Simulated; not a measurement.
# PtAs6Zn, a composed functional: a self-consistent calculation at fixed positions

Program: an electronic-structure code (development build), plane waves with its own PAW datasets. The cell is a known structure type with other elements put in, at an estimated volume. It was generated, and needn't be a real material.

## Input

Lengths are in Å, energies in eV and positions fractional. Keys for the starting density, mixing and convergence are left out.

```yaml
crystal:
  lattice:
    - [2.960788, 5.128228, 0.0]
    - [-2.960788, 5.128228, 0.0]
    - [0.0, -3.418819, 5.477661]
  atoms:
    - { symbol: Pt, position: [0.0, 0.0, 0.0] }
    - { symbol: As, position: [0.234, 0.644, 0.745] }
    - { symbol: As, position: [0.867, 0.234, 0.745] }
    - { symbol: As, position: [0.644, 0.867, 0.745] }
    - { symbol: As, position: [0.766, 0.356, 0.255] }
    - { symbol: As, position: [0.133, 0.766, 0.255] }
    - { symbol: As, position: [0.356, 0.133, 0.255] }
    - { symbol: Zn, position: [0.5, 0.5, 0.5] }
kpoints:
  mp_grid: { grid: [4, 4, 4], shift: [0.0, 0.0, 0.0] }
magnetization:
  spin_polarized: false
scf:
  occupations: { method: fermi_dirac }
  lower_state_search: "off"
hamiltonian:
  pseudopotentials: { kind: paw }
  xc: { exchange: r2scan, correlation: pbesol }
basis:
  ecutwfc: 500
```

## Result

- Free energy: -45093.1205 eV per cell, -5636.6401 eV per atom (its zero depends on the PAW datasets)
- Energy extrapolated to zero smearing: -45093.0390 eV per cell
- Valence electrons: 120
- k-points at the start of the run: 14
- Spin: not polarised

Electrons near each atom are the smooth valence density's integral over a sphere (radii in Å: Pt 1.40, As 1.40, Zn 1.40). The spheres may overlap, only waves up to 11 Å⁻¹ are summed, and the values aren't ionic charges.

| Atom | Electrons |
|---|---|
| Pt 1 | 18.19 |
| As 2 | 14.17 |
| As 3 | 14.17 |
| As 4 | 14.17 |
| As 5 | 14.17 |
| As 6 | 14.17 |
| As 7 | 14.17 |
| Zn 8 | 12.16 |

Long-wave Fourier components of the smooth valence density, as its integral over the cell times exp(-iG·r), in electrons:

| h k l | d, Å | Re | Im |
|---|---|---|---|
| 0 0 1 | 5.478 | 2.18 | 0.00 |
| 0 1 0 | 4.895 | 8.19 | 0.00 |
| 1 0 0 | 4.895 | 8.19 | 0.00 |
| 1 1 -1 | 4.895 | 8.19 | 0.00 |
| 0 1 -1 | 4.350 | 36.4 | 0.00 |
| 1 0 -1 | 4.350 | 36.4 | 0.00 |
| 1 1 0 | 4.350 | 36.4 | 0.00 |
| 0 1 1 | 3.206 | 9.11 | 0.00 |
| 1 0 1 | 3.206 | 9.11 | 0.00 |
| 1 1 -2 | 3.206 | 9.11 | 0.00 |
| 1 -1 0 | 2.961 | -7.61 | 0.00 |
| 1 2 -1 | 2.961 | -7.61 | 0.00 |
| 2 1 -1 | 2.961 | -7.61 | 0.00 |
| 0 1 -2 | 2.767 | -1.50 | 0.00 |

This state isn't known to be the ground state.
